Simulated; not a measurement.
# CoSc3C3, r2SCAN: a self-consistent calculation at fixed positions

Program: an electronic-structure code (development build), plane waves with its own PAW datasets. The cell is a crystal's, with a point defect. It was generated, and needn't be a real material.

## Input

Lengths are in Å, energies in eV and positions fractional. Keys for the starting density, mixing and convergence are left out.

```yaml
crystal:
  lattice:
    - [-0.014838, 4.332511, -0.014687]
    - [3.386015, -0.011408, -0.013405]
    - [1.709653, 2.180824, -6.064258]
  atoms:
    - { symbol: Co, position: [0.989636, 0.524976, 0.003666] }
    - { symbol: Sc, position: [0.523953, 0.964133, 0.996798] }
    - { symbol: Sc, position: [0.816743, 0.788597, 0.382726] }
    - { symbol: Sc, position: [0.152151, 0.184768, 0.649434] }
    - { symbol: C, position: [0.773939, 0.633264, 0.748482] }
    - { symbol: C, position: [0.545806, 0.366912, 0.232783] }
    - { symbol: C, position: [0.20369, 0.36205, 0.267193] }
kpoints:
  mp_grid: { grid: [5, 6, 3], shift: [0.5, 0.0, 0.0] }
magnetization:
  spin_polarized: false
scf:
  occupations: { method: fermi_dirac, width: 0.1355 }
  lower_state_search: "off"
hamiltonian:
  pseudopotentials: { kind: paw }
  xc: r2scan
basis:
  ecutwfc: 500
```

## Result

- Free energy: -12310.3713 eV per cell, -1758.6245 eV per atom (its zero depends on the PAW datasets)
- Energy extrapolated to zero smearing: -12310.2529 eV per cell
- Valence electrons: 62
- k-points at the start of the run: 46
- Spin: not polarised

Electrons near each atom are the smooth valence density's integral over a sphere (radii in Å: Co 1.39, Sc 1.40, C 1.06). The spheres may overlap, only waves up to 11 Å⁻¹ are summed, and the values aren't ionic charges.

| Atom | Electrons |
|---|---|
| Co 1 | 17.09 |
| Sc 2 | 9.97 |
| Sc 3 | 9.76 |
| Sc 4 | 9.75 |
| C 5 | 3.74 |
| C 6 | 4.18 |
| C 7 | 4.15 |

Long-wave Fourier components of the smooth valence density, as its integral over the cell times exp(-iG·r), in electrons:

| h k l | d, Å | Re | Im |
|---|---|---|---|
| 0 0 1 | 6.050 | 12.6 | -2.34 |
| 1 0 1 | 4.088 | 5.87 | 4.44 |
| 1 0 0 | 4.070 | 12.9 | 4.05 |
| 0 1 1 | 3.267 | -5.50 | 5.63 |
| 0 1 0 | 3.254 | -7.12 | 2.00 |
| 0 0 2 | 3.025 | 10.6 | -0.08 |
| 1 0 2 | 2.962 | -3.10 | 1.82 |
| 1 0 -1 | 2.942 | -2.10 | -1.93 |
| 1 -1 0 | 2.677 | -2.27 | -2.13 |
| 1 1 1 | 2.659 | -2.52 | 0.14 |
| 0 1 2 | 2.603 | -12.7 | 6.46 |
| 0 1 -1 | 2.583 | -11.4 | -0.29 |
| 1 -1 -1 | 2.450 | -22.3 | -1.06 |
| 1 -1 1 | 2.446 | -22.9 | -0.53 |

This state isn't known to be the ground state.
